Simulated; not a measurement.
# Ge2Ti2Y2, a composed functional: a self-consistent calculation at fixed positions

Program: an electronic-structure code (development build), plane waves with its own PAW datasets. The cell is strained, with displaced atoms. It was generated, and needn't be a real material.

## Input

Lengths are in Å, energies in eV and positions fractional. Keys for the starting density, mixing and convergence are left out.

```yaml
crystal:
  lattice:
    - [0.034845, 3.942841, -0.103378]
    - [3.991271, 0.034845, 0.047303]
    - [1.923931, 2.183624, -7.561104]
  atoms:
    - { symbol: Ge, position: [0.090947, 0.087953, 0.746928] }
    - { symbol: Ge, position: [0.803088, 0.837992, 0.287868] }
    - { symbol: Ti, position: [0.529987, 0.014201, 0.968778], spin: 1.0 }
    - { symbol: Ti, position: [0.998024, 0.536716, 0.988124], spin: 1.0 }
    - { symbol: "Y", position: [0.448473, 0.306538, 0.326384] }
    - { symbol: "Y", position: [0.670604, 0.672868, 0.677486] }
kpoints:
  mp_grid: { grid: [5, 5, 3], shift: [0, 0, 0] }
magnetization:
  spin_polarized: true
scf:
  occupations: { method: cold, width: 0.1894 }
hamiltonian:
  pseudopotentials: { kind: paw }
  xc:
    exchange: pbe
    correlation: pbe
    exx: { coeff: 0.21, omega: 0.326 }
basis:
  ecutwfc: 420
```

## Result

- Free energy: -21291.9241 eV per cell, -3548.6540 eV per atom (its zero depends on the PAW datasets)
- Energy extrapolated to zero smearing: -21291.9237 eV per cell
- Valence electrons: 74
- k-points at the start of the run: 38
- Spin: collinear
- Total spin moment of the cell: about 3.4 μB

Electrons near each atom are the smooth valence density's integral over a sphere (radii in Å: Ge 1.40, Ti 1.40, Y 1.40). The spheres may overlap, only waves up to 11 Å⁻¹ are summed, and the values aren't ionic charges. The spin moments are the program's own, from other spheres that don't overlap.

| Atom | Electrons | Spin moment, μB |
|---|---|---|
| Ge 1 | 13.45 | -0.04 |
| Ge 2 | 13.37 | -0.03 |
| Ti 3 | 11.04 | 0.91 |
| Ti 4 | 10.99 | 1.03 |
| Y 5 | 9.22 | 0.07 |
| Y 6 | 9.09 | 0.13 |

Long-wave Fourier components of the smooth valence density, as its integral over the cell times exp(-iG·r), in electrons:

| h k l | d, Å | Re | Im |
|---|---|---|---|
| 0 0 1 | 7.524 | 9.68 | 3.40 |
| 0 1 0 | 3.880 | 9.87 | 4.52 |
| 1 0 1 | 3.860 | 12.2 | 5.33 |
| 0 1 1 | 3.834 | 4.81 | 3.54 |
| 1 0 0 | 3.762 | 3.37 | 9.95 |
| 0 0 2 | 3.762 | -12.3 | 9.48 |
| 1 0 2 | 3.179 | -5.95 | -6.44 |
| 0 1 -1 | 3.160 | -3.91 | -4.33 |
| 0 1 2 | 3.086 | -6.96 | 3.07 |
| 1 0 -1 | 3.022 | -5.62 | -8.31 |
| 1 1 1 | 2.829 | 12.2 | 6.93 |
| 1 -1 0 | 2.777 | 12.7 | -2.66 |
| 1 1 2 | 2.666 | -20.6 | 0.67 |
| 1 -1 1 | 2.652 | -19.2 | 0.45 |

This state isn't known to be the ground state.
